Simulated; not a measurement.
# Ba2Cr2S4, a composed functional: a self-consistent calculation at fixed positions

Program: an electronic-structure code (development build), plane waves with its own PAW datasets. The cell is strained, with displaced atoms. It was generated, and needn't be a real material.

## Input

Lengths are in Å, energies in eV and positions fractional. Keys for the starting density, mixing and convergence are left out.

```yaml
crystal:
  lattice:
    - [4.352689, -0.077394, 0.063271]
    - [-0.087091, 4.882776, 0.124709]
    - [0.140229, 0.245623, 9.507726]
  atoms:
    - { symbol: Ba, position: [0.313085, 0.696444, 0.278716] }
    - { symbol: Ba, position: [0.705504, 0.283251, 0.669809] }
    - { symbol: Cr, position: [0.703795, 0.229101, 0.119638] }
    - { symbol: Cr, position: [0.251419, 0.731627, 0.893266] }
    - { symbol: S, position: [0.744273, 0.76587, 0.046693] }
    - { symbol: S, position: [0.309635, 0.184096, 0.929357] }
    - { symbol: S, position: [0.804421, 0.236448, 0.339623] }
    - { symbol: S, position: [0.214729, 0.769201, 0.645402] }
kpoints:
  mp_grid: { grid: [4, 4, 2], shift: [0.0, 0.0, 0.0] }
magnetization:
  spin_polarized: false
scf:
  occupations: { method: fermi_dirac }
  lower_state_search: "off"
hamiltonian:
  pseudopotentials: { kind: paw }
  xc: { exchange: { slater: 0.1, rpbe: 0.9 }, correlation: vwn5 }
basis:
  ecutwfc: 420
```

## Result

- Free energy: -22473.1236 eV per cell, -2809.1404 eV per atom (its zero depends on the PAW datasets)
- Energy extrapolated to zero smearing: -22472.8775 eV per cell
- Valence electrons: 72
- k-points at the start of the run: 20
- Spin: not polarised

Electrons near each atom are the smooth valence density's integral over a sphere (radii in Å: Ba 1.40, Cr 1.40, S 1.32). The spheres may overlap, only waves up to 11 Å⁻¹ are summed, and the values aren't ionic charges.

| Atom | Electrons |
|---|---|
| Ba 1 | 7.43 |
| Ba 2 | 7.39 |
| Cr 3 | 13.34 |
| Cr 4 | 13.21 |
| S 5 | 5.43 |
| S 6 | 5.45 |
| S 7 | 5.50 |
| S 8 | 5.39 |

Long-wave Fourier components of the smooth valence density, as its integral over the cell times exp(-iG·r), in electrons:

| h k l | d, Å | Re | Im |
|---|---|---|---|
| 0 0 1 | 9.495 | 18.3 | -1.28 |
| 0 1 0 | 4.875 | 0.03 | 0.15 |
| 0 0 2 | 4.747 | -2.32 | -2.72 |
| 0 1 1 | 4.432 | -6.15 | 2.24 |
| 1 0 0 | 4.349 | -6.50 | -0.16 |
| 0 1 -1 | 4.248 | 10.9 | 2.76 |
| 1 0 1 | 4.001 | 9.71 | 0.16 |
| 1 0 -1 | 3.909 | -17.6 | -3.46 |
| 0 1 2 | 3.494 | -11.9 | 0.04 |
| 0 1 -2 | 3.316 | 16.7 | 3.00 |
| 1 -1 0 | 3.306 | -26.9 | -1.16 |
| 1 0 2 | 3.257 | 22.4 | 2.66 |
| 1 1 0 | 3.188 | 26.1 | 4.72 |
| 0 0 3 | 3.165 | 3.56 | 5.73 |

This state isn't known to be the ground state.
